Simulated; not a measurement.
# Li4Sb2, PBE: a self-consistent calculation at fixed positions

Program: an electronic-structure code (development build), plane waves with its own PAW datasets. The cell is a known structure type with other elements put in, then strained and with its atoms displaced. It was generated, and needn't be a real material.

## Input

Lengths are in Å, energies in eV and positions fractional. Keys for the starting density, mixing and convergence are left out.

```yaml
crystal:
  lattice:
    - [4.874219, -0.02951, -0.009552]
    - [2.467971, -5.270261, 0.069501]
    - [0.009138, 0.067941, -4.61598]
  atoms:
    - { symbol: Li, position: [0.416387, 0.159762, 0.757428] }
    - { symbol: Li, position: [0.569975, 0.832872, 0.23552] }
    - { symbol: Sb, position: [0.070056, 0.856551, 0.75457] }
    - { symbol: Sb, position: [0.955513, 0.077251, 0.248477] }
    - { symbol: Li, position: [0.789672, 0.46438, 0.777178] }
    - { symbol: Li, position: [0.202794, 0.494962, 0.376029] }
kpoints:
  mp_grid: { grid: [4, 4, 4], shift: [0.5, 0.5, 0.5] }
magnetization:
  spin_polarized: false
scf:
  occupations: { method: fermi_dirac }
  lower_state_search: "off"
hamiltonian:
  pseudopotentials: { kind: paw }
  xc: pbe
basis:
  ecutwfc: 420
```

## Result

- Free energy: -13787.6126 eV per cell, -2297.9354 eV per atom (its zero depends on the PAW datasets)
- Energy extrapolated to zero smearing: -13787.5797 eV per cell
- Valence electrons: 42
- k-points at the start of the run: 32
- Spin: not polarised

Electrons near each atom are the smooth valence density's integral over a sphere (radii in Å: Li 1.40, Sb 1.40). The spheres may overlap, only waves up to 11 Å⁻¹ are summed, and the values aren't ionic charges.

| Atom | Electrons |
|---|---|
| Li 1 | 2.58 |
| Li 2 | 2.63 |
| Sb 3 | 13.37 |
| Sb 4 | 13.36 |
| Li 5 | 2.56 |
| Li 6 | 2.67 |

Long-wave Fourier components of the smooth valence density, as its integral over the cell times exp(-iG·r), in electrons:

| h k l | d, Å | Re | Im |
|---|---|---|---|
| 0 1 0 | 5.254 | 16.2 | 3.36 |
| 0 0 1 | 4.614 | -0.50 | 0.65 |
| 1 1 0 | 4.442 | 16.9 | 2.39 |
| 1 0 0 | 4.401 | 18.6 | -1.87 |
| 0 1 -1 | 3.518 | 10.4 | 3.34 |
| 0 1 1 | 3.418 | -7.21 | -2.87 |
| 1 1 -1 | 3.214 | 5.49 | -1.02 |
| 1 0 1 | 3.211 | 5.05 | 1.18 |
| 1 1 1 | 3.187 | -4.37 | -2.11 |
| 1 0 -1 | 3.160 | -5.43 | 1.90 |
| 1 2 0 | 2.861 | 8.57 | 2.96 |
| 1 -1 0 | 2.828 | 6.47 | -2.22 |
| 0 2 0 | 2.627 | 4.30 | 1.93 |
| 1 2 -1 | 2.455 | 17.4 | 6.58 |

This state isn't known to be the ground state.
